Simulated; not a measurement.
# Na4TlP2, r2SCAN: a self-consistent calculation at fixed positions

Program: an electronic-structure code (development build), plane waves with its own PAW datasets. The cell is a known structure type with other elements put in, at an estimated volume, with no exact symmetry. It was generated, and needn't be a real material.

## Input

Lengths are in Å, energies in eV and positions fractional. Keys for the starting density, mixing and convergence are left out.

```yaml
crystal:
  lattice:
    - [5.03294084, -0.00075718, -0.00086277]
    - [-2.51712554, 4.36005236, 8.246e-05]
    - [-0.00102365, -2.9071286, 8.52808617]
  atoms:
    - { symbol: Na, position: [0.220286, 0.450113, 0.619733] }
    - { symbol: Na, position: [0.769003, 0.629613, 0.40763] }
    - { symbol: Tl, position: [0.948585, 0.004469, 0.987057] }
    - { symbol: P, position: [0.116777, 0.244431, 0.296732] }
    - { symbol: P, position: [0.879384, 0.816012, 0.753601] }
    - { symbol: Na, position: [0.359647, 0.79918, 0.232008] }
    - { symbol: Na, position: [0.567659, 0.095526, 0.788742] }
kpoints:
  mp_grid: { grid: [4, 4, 2], shift: [0.0, 0.5, 0.5] }
magnetization:
  spin_polarized: false
scf:
  occupations: { method: fermi_dirac, width: 0.0171 }
  lower_state_search: "off"
hamiltonian:
  pseudopotentials: { kind: paw }
  xc: r2scan
basis:
  ecutwfc: 500
```

## Result

- Free energy: -18930.7919 eV per cell, -2704.3988 eV per atom (its zero depends on the PAW datasets)
- Energy extrapolated to zero smearing: -18930.7890 eV per cell
- Valence electrons: 59
- k-points at the start of the run: 16
- Spin: not polarised

Electrons near each atom are the smooth valence density's integral over a sphere (radii in Å: Na 1.40, Tl 1.40, P 1.39). The spheres may overlap, only waves up to 11 Å⁻¹ are summed, and the values aren't ionic charges.

| Atom | Electrons |
|---|---|
| Na 1 | 8.28 |
| Na 2 | 8.26 |
| Tl 3 | 11.73 |
| P 4 | 4.34 |
| P 5 | 5.10 |
| Na 6 | 8.29 |
| Na 7 | 8.36 |

Long-wave Fourier components of the smooth valence density, as its integral over the cell times exp(-iG·r), in electrons:

| h k l | d, Å | Re | Im |
|---|---|---|---|
| 0 0 1 | 8.528 | 0.27 | 1.98 |
| 0 1 -1 | 4.298 | 10.8 | -6.00 |
| 1 -1 0 | 4.298 | 5.28 | 7.40 |
| 1 0 0 | 4.296 | 4.19 | 0.41 |
| 0 0 2 | 4.264 | -7.29 | 4.68 |
| 0 1 0 | 4.126 | 6.61 | 5.44 |
| 1 -1 1 | 4.126 | -0.44 | 1.14 |
| 1 0 -1 | 4.126 | 7.97 | 3.41 |
| 0 1 -2 | 3.603 | -0.53 | -7.57 |
| 1 -1 -1 | 3.603 | 1.75 | 2.45 |
| 1 0 1 | 3.601 | 0.14 | 1.77 |
| 1 0 -2 | 3.318 | 29.6 | 7.34 |
| 0 1 1 | 3.318 | 28.3 | 0.67 |
| 1 -1 2 | 3.318 | 29.3 | 2.59 |

This state isn't known to be the ground state.
